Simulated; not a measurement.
# Ge2Ir2Nd, a composed functional: a self-consistent calculation at fixed positions

Program: an electronic-structure code (development build), plane waves with its own PAW datasets. The cell is a known structure type with other elements put in, then strained and with its atoms displaced. It was generated, and needn't be a real material.

## Input

Lengths are in Å, energies in eV and positions fractional. Keys for the starting density, mixing and convergence are left out.

```yaml
crystal:
  lattice:
    - [0.012157, 4.18341, -0.018263]
    - [4.21174, 0.012157, 0.000188]
    - [2.111716, 2.120392, -5.189797]
  atoms:
    - { symbol: Ge, position: [0.382229, 0.402204, 0.249666] }
    - { symbol: Ge, position: [0.616936, 0.631516, 0.763519] }
    - { symbol: Ir, position: [0.755125, 0.249643, 0.47802] }
    - { symbol: Ir, position: [0.264833, 0.716105, 0.498876] }
    - { symbol: Nd, position: [0.989101, 0.983638, 0.004287] }
kpoints:
  mp_grid: { grid: [5, 5, 4], shift: [0.0, 0.0, 0.5] }
magnetization:
  spin_polarized: false
scf:
  occupations: { method: fermi_dirac, width: 0.0143 }
  lower_state_search: standard
hamiltonian:
  pseudopotentials: { kind: paw }
  xc: { exchange: r2scan, correlation: pbe }
basis:
  ecutwfc: 500
```

## Result

- Free energy: -39842.9820 eV per cell, -7968.5964 eV per atom (its zero depends on the PAW datasets)
- Energy extrapolated to zero smearing: -39842.9807 eV per cell
- Valence electrons: 76
- k-points at the start of the run: 50
- Spin: not polarised

Electrons near each atom are the smooth valence density's integral over a sphere (radii in Å: Ge 1.40, Ir 1.40, Nd 1.40). The spheres may overlap, only waves up to 11 Å⁻¹ are summed, and the values aren't ionic charges.

| Atom | Electrons |
|---|---|
| Ge 1 | 13.75 |
| Ge 2 | 13.40 |
| Ir 3 | 16.16 |
| Ir 4 | 16.17 |
| Nd 5 | 11.51 |

Long-wave Fourier components of the smooth valence density, as its integral over the cell times exp(-iG·r), in electrons:

| h k l | d, Å | Re | Im |
|---|---|---|---|
| 0 0 1 | 5.181 | -16.6 | -2.38 |
| 0 1 0 | 3.902 | -10.5 | 2.37 |
| 0 1 1 | 3.901 | -5.52 | 3.06 |
| 1 0 1 | 3.891 | -4.51 | 0.98 |
| 1 0 0 | 3.867 | -8.46 | 0.61 |
| 1 1 1 | 2.977 | 5.63 | -4.22 |
| 1 -1 0 | 2.959 | 6.17 | 5.23 |
| 1 0 2 | 2.675 | 14.9 | -1.15 |
| 0 1 -1 | 2.671 | 19.7 | 0.11 |
| 0 1 2 | 2.671 | 18.2 | -1.94 |
| 1 0 -1 | 2.652 | 16.3 | 1.14 |
| 0 0 2 | 2.590 | 4.02 | 3.62 |
| 1 1 2 | 2.588 | 21.4 | 3.94 |
| 1 -1 1 | 2.577 | 22.7 | -1.88 |

This state isn't known to be the ground state.
